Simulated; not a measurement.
# GeKBe2O2, a composed functional: a self-consistent calculation at fixed positions

Program: an electronic-structure code (development build), plane waves with its own PAW datasets. The cell is a known structure type with other elements put in, at an estimated volume. It was generated, and needn't be a real material.

## Input

Lengths are in Å, energies in eV and positions fractional. Keys for the starting density, mixing and convergence are left out.

```yaml
crystal:
  lattice:
    - [0.0, 4.031873, 0.0]
    - [4.031873, 0.0, 0.0]
    - [2.015937, 2.015937, -5.074085]
  atoms:
    - { symbol: Ge, position: [0.0, 0.0, 0.0] }
    - { symbol: K, position: [0.581, 0.581, 0.838] }
    - { symbol: Be, position: [0.266, 0.766, 0.468] }
    - { symbol: Be, position: [0.766, 0.266, 0.468] }
    - { symbol: O, position: [0.833, 0.833, 0.334] }
    - { symbol: O, position: [0.159, 0.159, 0.682] }
kpoints:
  mp_grid: { grid: [5, 5, 4], shift: [0.0, 0.0, 0.0] }
magnetization:
  spin_polarized: false
scf:
  occupations: { method: fermi_dirac }
  lower_state_search: "off"
hamiltonian:
  pseudopotentials: { kind: paw }
  xc:
    exchange: { pbe: { weight: 1.0, kappa: 1.258, mu: 0.1295 } }
    correlation: { pbe: { weight: 1.0, beta: 0.0851 } }
basis:
  ecutwfc: 420
```

## Result

- Free energy: -7052.9109 eV per cell, -1175.4851 eV per atom (its zero depends on the PAW datasets)
- Energy extrapolated to zero smearing: -7052.8578 eV per cell
- Valence electrons: 39
- k-points at the start of the run: 33
- Spin: not polarised

Electrons near each atom are the smooth valence density's integral over a sphere (radii in Å: Ge 1.40, K 1.40, Be 1.31, O 0.95). The spheres may overlap, only waves up to 11 Å⁻¹ are summed, and the values aren't ionic charges.

| Atom | Electrons |
|---|---|
| Ge 1 | 14.59 |
| K 2 | 8.13 |
| Be 3 | 1.38 |
| Be 4 | 1.38 |
| O 5 | 5.72 |
| O 6 | 5.73 |

Long-wave Fourier components of the smooth valence density, as its integral over the cell times exp(-iG·r), in electrons:

| h k l | d, Å | Re | Im |
|---|---|---|---|
| 0 0 1 | 5.074 | 8.56 | 5.75 |
| 0 1 0 | 3.747 | 10.5 | 3.04 |
| 0 1 1 | 3.747 | 10.5 | -3.04 |
| 1 0 0 | 3.747 | 10.5 | 3.04 |
| 1 0 1 | 3.747 | 10.5 | -3.04 |
| 1 1 1 | 2.851 | 21.8 | 0.00 |
| 1 -1 0 | 2.851 | 21.8 | 0.00 |
| 0 1 2 | 2.591 | 0.73 | -3.69 |
| 0 1 -1 | 2.591 | 0.73 | 3.69 |
| 1 0 2 | 2.591 | 0.73 | -3.69 |
| 1 0 -1 | 2.591 | 0.73 | 3.69 |
| 0 0 2 | 2.537 | 2.79 | 4.28 |
| 1 1 0 | 2.486 | 7.39 | -3.74 |
| 1 1 2 | 2.486 | 7.39 | 3.74 |

This state isn't known to be the ground state.
